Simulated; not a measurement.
# Ca4C8, a composed functional: a self-consistent calculation at fixed positions

Program: an electronic-structure code (development build), plane waves with its own PAW datasets. The cell is a slab in vacuum. It was generated, and needn't be a real material.

## Input

Lengths are in Å, energies in eV and positions fractional. Keys for the starting density, mixing and convergence are left out.

```yaml
crystal:
  lattice:
    - [5.723329, 0.0, 0.0]
    - [0.561573, 7.976424, 0.0]
    - [0.0, 0.0, 20.58888984]
  atoms:
    - { symbol: Ca, position: [0.223014, 0.68786, 0.58471937] }
    - { symbol: Ca, position: [0.753102, 0.946765, 0.47881434] }
    - { symbol: Ca, position: [0.222618, 0.20767, 0.58317681] }
    - { symbol: Ca, position: [0.736489, 0.458514, 0.48261503] }
    - { symbol: C, position: [0.886985, 0.339919, 0.57344533] }
    - { symbol: C, position: [0.088552, 0.443042, 0.53904731] }
    - { symbol: C, position: [0.865684, 0.57485, 0.58194797] }
    - { symbol: C, position: [0.122332, 0.937478, 0.41284402] }
    - { symbol: C, position: [0.574955, 0.04533, 0.5752035] }
    - { symbol: C, position: [0.389893, 0.453015, 0.41678772] }
    - { symbol: C, position: [0.576212, 0.853121, 0.58715598] }
    - { symbol: C, position: [0.369573, 0.93997, 0.54306861] }
kpoints:
  mp_grid: { grid: [3, 3, 1], shift: [0.5, 0.5, 0.0] }
magnetization:
  spin_polarized: false
scf:
  occupations: { method: fermi_dirac }
  lower_state_search: "off"
hamiltonian:
  pseudopotentials: { kind: paw }
  xc: { exchange: { b88: 0.16, slater: 0.84 }, correlation: lda }
efield:
  axis: 3
  dipole_correction: true
  amplitude: 0.276
basis:
  ecutwfc: 420
```

## Result

- Free energy: -9068.3586 eV per cell, -755.6965 eV per atom (its zero depends on the PAW datasets)
- Energy extrapolated to zero smearing: -9068.0756 eV per cell
- Valence electrons: 72
- k-points at the start of the run: 5
- Spin: not polarised

Electrons near each atom are the smooth valence density's integral over a sphere (radii in Å: Ca 1.40, C 1.06). The spheres may overlap, only waves up to 11 Å⁻¹ are summed, and the values aren't ionic charges.

| Atom | Electrons |
|---|---|
| Ca 1 | 8.65 |
| Ca 2 | 8.49 |
| Ca 3 | 8.87 |
| Ca 4 | 8.72 |
| C 5 | 3.70 |
| C 6 | 3.78 |
| C 7 | 3.46 |
| C 8 | 3.01 |
| C 9 | 3.88 |
| C 10 | 3.03 |
| C 11 | 3.82 |
| C 12 | 3.84 |

Long-wave Fourier components of the smooth valence density, as its integral over the cell times exp(-iG·r), in electrons:

| h k l | d, Å | Re | Im |
|---|---|---|---|
| 0 0 1 | 20.589 | -64.8 | 12.9 |
| 0 0 2 | 10.294 | 45.9 | -21.6 |
| 0 1 0 | 7.976 | -0.96 | 1.15 |
| 0 1 1 | 7.438 | 0.82 | -1.21 |
| 0 1 -1 | 7.438 | 1.06 | -0.42 |
| 0 0 3 | 6.863 | -21.8 | 23.7 |
| 0 1 2 | 6.305 | -0.90 | 0.65 |
| 0 1 -2 | 6.305 | -0.87 | -0.62 |
| 1 0 0 | 5.709 | 1.40 | -0.85 |
| 1 0 1 | 5.502 | 2.98 | -0.02 |
| 1 0 -1 | 5.502 | -5.46 | -1.70 |
| 0 1 3 | 5.202 | 1.28 | 0.14 |
| 0 1 -3 | 5.202 | 0.31 | 1.45 |
| 0 0 4 | 5.147 | 0.00 | -19.0 |

This state isn't known to be the ground state.
